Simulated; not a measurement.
# H4Ca8N4, PBE: a self-consistent calculation at fixed positions

Program: an electronic-structure code (development build), plane waves with its own PAW datasets. The cell is a slab in vacuum. It was generated, and needn't be a real material.

## Input

Lengths are in Å, energies in eV and positions fractional. Keys for the starting density, mixing and convergence are left out.

```yaml
crystal:
  lattice:
    - [7.039802, 0.0, 0.0]
    - [0.218018, -9.946146, 0.0]
    - [0.0, 0.0, 19.12436035]
  atoms:
    - { symbol: H, position: [0.612757, 0.645426, 0.55197792] }
    - { symbol: H, position: [0.883558, 0.898918, 0.45074988] }
    - { symbol: H, position: [0.368882, 0.367891, 0.4462541] }
    - { symbol: H, position: [0.095149, 0.627402, 0.55127481] }
    - { symbol: Ca, position: [0.157526, 0.877539, 0.54481499] }
    - { symbol: Ca, position: [0.386854, 0.622737, 0.45937754] }
    - { symbol: Ca, position: [0.872044, 0.645825, 0.45427527] }
    - { symbol: Ca, position: [0.601218, 0.365491, 0.54598989] }
    - { symbol: Ca, position: [0.395638, 0.116693, 0.44749811] }
    - { symbol: Ca, position: [0.118102, 0.356155, 0.54953574] }
    - { symbol: Ca, position: [0.618479, 0.874042, 0.5428975] }
    - { symbol: Ca, position: [0.903535, 0.11728, 0.45037823] }
    - { symbol: "N", position: [0.601494, 0.127732, 0.55554069] }
    - { symbol: "N", position: [0.882893, 0.376777, 0.44445931] }
    - { symbol: "N", position: [0.355778, 0.884916, 0.44724352] }
    - { symbol: "N", position: [0.116545, 0.130208, 0.5369539] }
kpoints:
  mp_grid: { grid: [3, 2, 1], shift: [0.5, 0.5, 0.0] }
magnetization:
  spin_polarized: false
scf:
  occupations: { method: gaussian, width: 0.2762 }
  lower_state_search: "off"
hamiltonian:
  pseudopotentials: { kind: paw }
  xc: pbe
efield:
  axis: 3
  dipole_correction: true
  amplitude: 0.092
basis:
  ecutwfc: 420
```

## Result

- Free energy: -16132.2499 eV per cell, -1008.2656 eV per atom (its zero depends on the PAW datasets)
- Energy extrapolated to zero smearing: -16132.1212 eV per cell
- Valence electrons: 104
- k-points at the start of the run: 3
- Spin: not polarised

Electrons near each atom are the smooth valence density's integral over a sphere (radii in Å: H 0.66, Ca 1.40, N 1.02). The spheres may overlap, only waves up to 11 Å⁻¹ are summed, and the values aren't ionic charges.

| Atom | Electrons |
|---|---|
| H 1 | 0.62 |
| H 2 | 0.63 |
| H 3 | 0.60 |
| H 4 | 0.60 |
| Ca 5 | 8.53 |
| Ca 6 | 8.41 |
| Ca 7 | 8.38 |
| Ca 8 | 8.47 |
| Ca 9 | 8.53 |
| Ca 10 | 8.52 |
| Ca 11 | 8.47 |
| Ca 12 | 8.56 |
| N 13 | 4.48 |
| N 14 | 4.42 |
| N 15 | 4.56 |
| N 16 | 4.61 |

Long-wave Fourier components of the smooth valence density, as the integral over the cell of the density times exp(-iG·r), in electrons:

| h k l | d, Å | Re | Im |
|---|---|---|---|
| 0 0 1 | 19.124 | -97.9 | -0.86 |
| 0 1 0 | 9.946 | 8.77 | -6.10 |
| 0 0 2 | 9.562 | 80.9 | 1.44 |
| 0 1 1 | 8.824 | -6.26 | 6.26 |
| 0 1 -1 | 8.824 | -10.2 | 4.71 |
| 1 0 0 | 7.038 | -2.06 | -2.73 |
| 0 1 2 | 6.893 | 3.09 | -5.30 |
| 0 1 -2 | 6.893 | 10.4 | -2.32 |
| 1 0 1 | 6.605 | 2.34 | 1.50 |
| 1 0 -1 | 6.605 | 1.45 | 3.84 |
| 0 0 3 | 6.375 | -57.1 | -1.55 |
| 1 1 0 | 5.806 | -0.88 | -9.73 |
| 1 -1 0 | 5.687 | -5.92 | -0.83 |
| 1 0 2 | 5.668 | -2.29 | -0.42 |

This state isn't known to be the ground state.
